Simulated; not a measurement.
# Ca2Pb4, PBE: a self-consistent calculation at fixed positions

Program: an electronic-structure code (development build), plane waves with its own PAW datasets. The cell is a known structure type with other elements put in, at an estimated volume. It was generated, and needn't be a real material.

## Input

Lengths are in Å, energies in eV and positions fractional. Keys for the starting density, mixing and convergence are left out.

```yaml
crystal:
  lattice:
    - [-3.51563, 3.51563, 3.093818]
    - [3.51563, -3.51563, 3.093818]
    - [3.51563, 3.51563, -3.093818]
  atoms:
    - { symbol: Ca, position: [0.25, 0.25, 0.0] }
    - { symbol: Ca, position: [0.75, 0.75, 0.0] }
    - { symbol: Pb, position: [0.658, 0.158, 0.816] }
    - { symbol: Pb, position: [0.158, 0.342, 0.5] }
    - { symbol: Pb, position: [0.342, 0.842, 0.184] }
    - { symbol: Pb, position: [0.842, 0.658, 0.5] }
kpoints:
  mp_grid: { grid: [4, 4, 4], shift: [0.0, 0.0, 0.0] }
magnetization:
  spin_polarized: false
scf:
  occupations: { method: cold, width: 0.0216 }
  lower_state_search: "off"
hamiltonian:
  pseudopotentials: { kind: paw }
  xc: pbe
basis:
  ecutwfc: 420
```

## Result

- Free energy: -51258.5525 eV per cell, -8543.0921 eV per atom (its zero depends on the PAW datasets)
- Energy extrapolated to zero smearing: -51258.5524 eV per cell
- Valence electrons: 76
- k-points at the start of the run: 13
- Spin: not polarised

Electrons near each atom are the smooth valence density's integral over a sphere (radii in Å: Ca 1.40, Pb 1.40). The spheres may overlap, only waves up to 11 Å⁻¹ are summed, and the values aren't ionic charges.

| Atom | Electrons |
|---|---|
| Ca 1 | 8.73 |
| Ca 2 | 8.73 |
| Pb 3 | 12.11 |
| Pb 4 | 12.11 |
| Pb 5 | 12.11 |
| Pb 6 | 12.11 |

Long-wave Fourier components of the smooth valence density, as its integral over the cell times exp(-iG·r), in electrons:

| h k l | d, Å | Re | Im |
|---|---|---|---|
| 0 0 1 | 4.972 | 2.61 | 0.00 |
| 1 -1 0 | 4.972 | 2.61 | 0.00 |
| 1 -1 1 | 3.516 | -1.36 | 0.00 |
| 1 -1 -1 | 3.516 | -1.36 | 0.00 |
| 1 1 -1 | 3.094 | 19.4 | 0.00 |
| 0 1 1 | 2.803 | 21.2 | 0.00 |
| 0 1 -2 | 2.803 | -21.2 | 0.00 |
| 1 0 1 | 2.803 | -21.2 | 0.00 |
| 1 0 -2 | 2.803 | 21.2 | 0.00 |
| 1 -2 0 | 2.803 | -21.2 | 0.00 |
| 1 -2 1 | 2.803 | 21.2 | 0.00 |
| 2 -1 0 | 2.803 | 21.2 | 0.00 |
| 2 -1 -1 | 2.803 | -21.2 | 0.00 |
| 0 2 -1 | 2.627 | -17.5 | 0.00 |

This state isn't known to be the ground state.
